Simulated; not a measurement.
# RuO2F2Br2, r2SCAN with spin-orbit coupling: a self-consistent calculation at fixed positions

Program: an electronic-structure code (development build), plane waves with its own PAW datasets. The cell is a known structure type with other elements put in, at an estimated volume. It was generated, and needn't be a real material.

## Input

Lengths are in Å, energies in eV and positions fractional. Keys for the starting density, mixing and convergence are left out.

```yaml
crystal:
  lattice:
    - [0.0, 3.631631, 0.0]
    - [3.631631, 0.0, 0.0]
    - [1.815816, 1.815816, -8.089869]
  atoms:
    - { symbol: Ru, position: [0.0, 0.0, 0.0], spin: 2, spin_axis: [-0.32585, -0.93544, -0.137] }
    - { symbol: O, position: [0.5, 0.0, 0.0] }
    - { symbol: O, position: [0.0, 0.5, 0.0] }
    - { symbol: F, position: [0.4097, 0.4097, 0.1806] }
    - { symbol: F, position: [0.5903, 0.5903, 0.8194] }
    - { symbol: Br, position: [0.1707, 0.1707, 0.6586] }
    - { symbol: Br, position: [0.8293, 0.8293, 0.3414] }
kpoints:
  mp_grid: { grid: [5, 5, 3], shift: [0.5, 0.5, 0.5] }
magnetization:
  noncollinear: true
  spin_orbit: true
scf:
  occupations: { method: fermi_dirac }
hamiltonian:
  pseudopotentials: { kind: paw_fr }
  xc: r2scan
basis:
  ecutwfc: 500
```

## Result

- Free energy: -14210.0225 eV per cell, -2030.0032 eV per atom (its zero depends on the PAW datasets)
- Energy extrapolated to zero smearing: -14209.9478 eV per cell
- Valence electrons: 56
- k-points at the start of the run: 38
- Spin: spinor wavefunctions
- Total spin moment of the cell: about (0.6, 1.7, 0.2) μB

Electrons near each atom are the smooth valence density's integral over a sphere (radii in Å: Ru 1.40, O 0.95, F 0.96, Br 1.40). The spheres may overlap, only waves up to 11 Å⁻¹ are summed, and the values aren't ionic charges. The spin moments are the program's own, under a smooth weight round each atom that overlaps its neighbours', so an atom can show some of a neighbour's spin and they needn't add up to the total.

| Atom | Electrons | Spin moment (x, y, z), μB |
|---|---|---|
| Ru 1 | 16.24 | -0.07, -0.19, -0.03 |
| O 2 | 5.73 | 0.00, 0.01, 0.00 |
| O 3 | 5.73 | 0.00, 0.01, 0.00 |
| F 4 | 6.57 | 0.12, 0.35, 0.05 |
| F 5 | 6.57 | 0.12, 0.35, 0.05 |
| Br 6 | 5.76 | 0.14, 0.40, 0.06 |
| Br 7 | 5.76 | 0.14, 0.40, 0.06 |

Long-wave Fourier components of the smooth valence density, as its integral over the cell times exp(-iG·r), in electrons:

| h k l | d, Å | Re | Im |
|---|---|---|---|
| 0 0 1 | 8.090 | 25.1 | 0.00 |
| 0 0 2 | 4.045 | 10.1 | 0.00 |
| 0 1 1 | 3.543 | 4.08 | 0.00 |
| 1 0 1 | 3.543 | 4.08 | 0.00 |
| 0 1 0 | 3.543 | 4.08 | 0.00 |
| 1 0 0 | 3.543 | 4.08 | 0.00 |
| 0 1 2 | 3.012 | 5.32 | 0.00 |
| 1 0 2 | 3.012 | 5.32 | 0.00 |
| 0 1 -1 | 3.012 | 5.32 | 0.00 |
| 1 0 -1 | 3.012 | 5.32 | 0.00 |
| 0 0 3 | 2.697 | 11.1 | 0.00 |
| 1 -1 0 | 2.568 | 14.2 | 0.00 |
| 1 1 1 | 2.568 | 14.2 | 0.00 |
| 1 1 2 | 2.448 | 2.43 | 0.00 |

This state isn't known to be the ground state.
